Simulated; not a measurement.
# Pt2Cl6Te, a composed functional: a self-consistent calculation at fixed positions

Program: an electronic-structure code (development build), plane waves with its own PAW datasets. The cell is a known structure type with other elements put in, at an estimated volume. It was generated, and needn't be a real material.

## Input

Lengths are in Å, energies in eV and positions fractional. Keys for the starting density, mixing and convergence are left out.

```yaml
crystal:
  lattice:
    - [0.0, 4.790282, 4.790282]
    - [4.790282, 0.0, 4.790282]
    - [4.790282, 4.790282, 0.0]
  atoms:
    - { symbol: Pt, position: [0.25, 0.25, 0.25] }
    - { symbol: Pt, position: [0.75, 0.75, 0.75] }
    - { symbol: Cl, position: [0.7698, 0.2302, 0.2302] }
    - { symbol: Cl, position: [0.2302, 0.7698, 0.2302] }
    - { symbol: Cl, position: [0.2302, 0.7698, 0.7698] }
    - { symbol: Cl, position: [0.7698, 0.2302, 0.7698] }
    - { symbol: Cl, position: [0.2302, 0.2302, 0.7698] }
    - { symbol: Cl, position: [0.7698, 0.7698, 0.2302] }
    - { symbol: Te, position: [0.0, 0.0, 0.0] }
kpoints:
  mp_grid: { grid: [3, 3, 3], shift: [0.0, 0.0, 0.0] }
magnetization:
  spin_polarized: false
scf:
  occupations: { method: fermi_dirac }
  lower_state_search: "off"
hamiltonian:
  pseudopotentials: { kind: paw }
  xc: { exchange: r2scan, correlation: pbe }
basis:
  ecutwfc: 500
```

## Result

- Free energy: -38558.6398 eV per cell, -4284.2933 eV per atom (its zero depends on the PAW datasets)
- Energy extrapolated to zero smearing: -38558.4923 eV per cell
- Valence electrons: 94
- k-points at the start of the run: 4
- Spin: not polarised

Electrons near each atom are the smooth valence density's integral over a sphere (radii in Å: Pt 1.40, Cl 1.28, Te 1.40). The spheres may overlap, only waves up to 11 Å⁻¹ are summed, and the values aren't ionic charges.

| Atom | Electrons |
|---|---|
| Pt 1 | 16.58 |
| Pt 2 | 16.58 |
| Cl 3 | 6.37 |
| Cl 4 | 6.37 |
| Cl 5 | 6.37 |
| Cl 6 | 6.37 |
| Cl 7 | 6.37 |
| Cl 8 | 6.37 |
| Te 9 | 14.97 |

Long-wave Fourier components of the smooth valence density, as its integral over the cell times exp(-iG·r), in electrons:

| h k l | d, Å | Re | Im |
|---|---|---|---|
| 0 1 0 | 5.531 | 17.3 | 0.00 |
| 1 0 0 | 5.531 | 17.3 | 0.00 |
| 1 1 1 | 5.531 | 17.3 | 0.00 |
| 0 0 1 | 5.531 | 17.3 | 0.00 |
| 0 1 1 | 4.790 | -6.16 | 0.00 |
| 1 0 1 | 4.790 | -6.16 | 0.00 |
| 1 1 0 | 4.790 | -6.16 | 0.00 |
| 1 -1 0 | 3.387 | 26.6 | 0.00 |
| 1 2 1 | 3.387 | 26.6 | 0.00 |
| 2 1 1 | 3.387 | 26.6 | 0.00 |
| 0 1 -1 | 3.387 | 26.6 | 0.00 |
| 1 0 -1 | 3.387 | 26.6 | 0.00 |
| 1 1 2 | 3.387 | 26.6 | 0.00 |
| 0 2 1 | 2.889 | 8.07 | 0.00 |

This state isn't known to be the ground state.
